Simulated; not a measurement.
# GeFe2Er3Mn3, PBE: a self-consistent calculation at fixed positions

Program: an electronic-structure code (development build), plane waves with its own PAW datasets. The cell is a known structure type with other elements put in, at an estimated volume. It was generated, and needn't be a real material.

## Input

Lengths are in Å, energies in eV and positions fractional. Keys for the starting density, mixing and convergence are left out.

```yaml
crystal:
  lattice:
    - [3.42217045, 5.92737176, 0.0]
    - [-3.42217045, 5.92737176, 0.0]
    - [0.0, 0.0, 4.17330696]
  atoms:
    - { symbol: Ge, position: [0.0, 0.0, 0.5] }
    - { symbol: Fe, position: [0.3333, 0.3334, 0.0] }
    - { symbol: Fe, position: [0.6667, 0.6666, 0.0] }
    - { symbol: Er, position: [0.569, 0.431, 0.5] }
    - { symbol: Er, position: [0.431, 0.0, 0.5] }
    - { symbol: Er, position: [0.0, 0.569, 0.5] }
    - { symbol: Mn, position: [0.261, 0.739, 0.0] }
    - { symbol: Mn, position: [0.739, 0.0, 0.0] }
    - { symbol: Mn, position: [0.0, 0.261, 0.0] }
kpoints:
  mp_grid: { grid: [3, 3, 4], shift: [0.0, 0.0, 0.5] }
magnetization:
  spin_polarized: true
scf:
  occupations: { method: fermi_dirac }
hamiltonian:
  pseudopotentials: { kind: paw }
  xc: pbe
basis:
  ecutwfc: 420
```

## Result

- Free energy: -61213.5441 eV per cell, -6801.5049 eV per atom (its zero depends on the PAW datasets)
- Energy extrapolated to zero smearing: -61213.2741 eV per cell
- Valence electrons: 157
- k-points at the start of the run: 18 (the crystal's symmetry wasn't imposed)
- Spin: collinear
- Total spin moment of the cell: about -6.3 μB

Electrons near each atom are the smooth valence density's integral over a sphere (radii in Å: Ge 1.40, Fe 1.40, Er 1.40, Mn 1.40). The spheres may overlap, only waves up to 11 Å⁻¹ are summed, and the values aren't ionic charges. The spin moments are the program's own, from other spheres that don't overlap.

| Atom | Electrons | Spin moment, μB |
|---|---|---|
| Ge 1 | 13.01 | -0.03 |
| Fe 2 | 15.66 | -1.23 |
| Fe 3 | 15.66 | -1.23 |
| Er 4 | 19.99 | -2.58 |
| Er 5 | 19.99 | -2.59 |
| Er 6 | 19.99 | -2.59 |
| Mn 7 | 14.27 | -3.20 |
| Mn 8 | 14.25 | 3.32 |
| Mn 9 | 14.25 | 3.32 |

Long-wave Fourier components of the smooth valence density, as its integral over the cell times exp(-iG·r), in electrons:

| h k l | d, Å | Re | Im |
|---|---|---|---|
| 0 1 0 | 5.927 | -6.25 | 0.02 |
| 1 0 0 | 5.927 | -6.23 | -0.02 |
| 1 1 0 | 5.927 | -6.18 | 0.00 |
| 0 0 1 | 4.173 | 0.27 | 0.00 |
| 1 -1 0 | 3.422 | 4.08 | -1.26 |
| 1 2 0 | 3.422 | 4.08 | -1.32 |
| 2 1 0 | 3.422 | 4.08 | 1.32 |
| 0 1 1 | 3.412 | -0.37 | 0.03 |
| 0 1 -1 | 3.412 | -0.37 | 0.02 |
| 1 0 1 | 3.412 | -0.36 | -0.02 |
| 1 0 -1 | 3.412 | -0.36 | -0.03 |
| 1 1 1 | 3.412 | -0.32 | 0.00 |
| 1 1 -1 | 3.412 | -0.32 | 0.00 |
| 0 2 0 | 2.964 | 21.1 | -0.05 |

A later search on this cell and these settings reached a state 5.1 meV per atom lower, so the state above isn't the ground state. An open f shell has many self-consistent states, and a run often ends in a higher one.
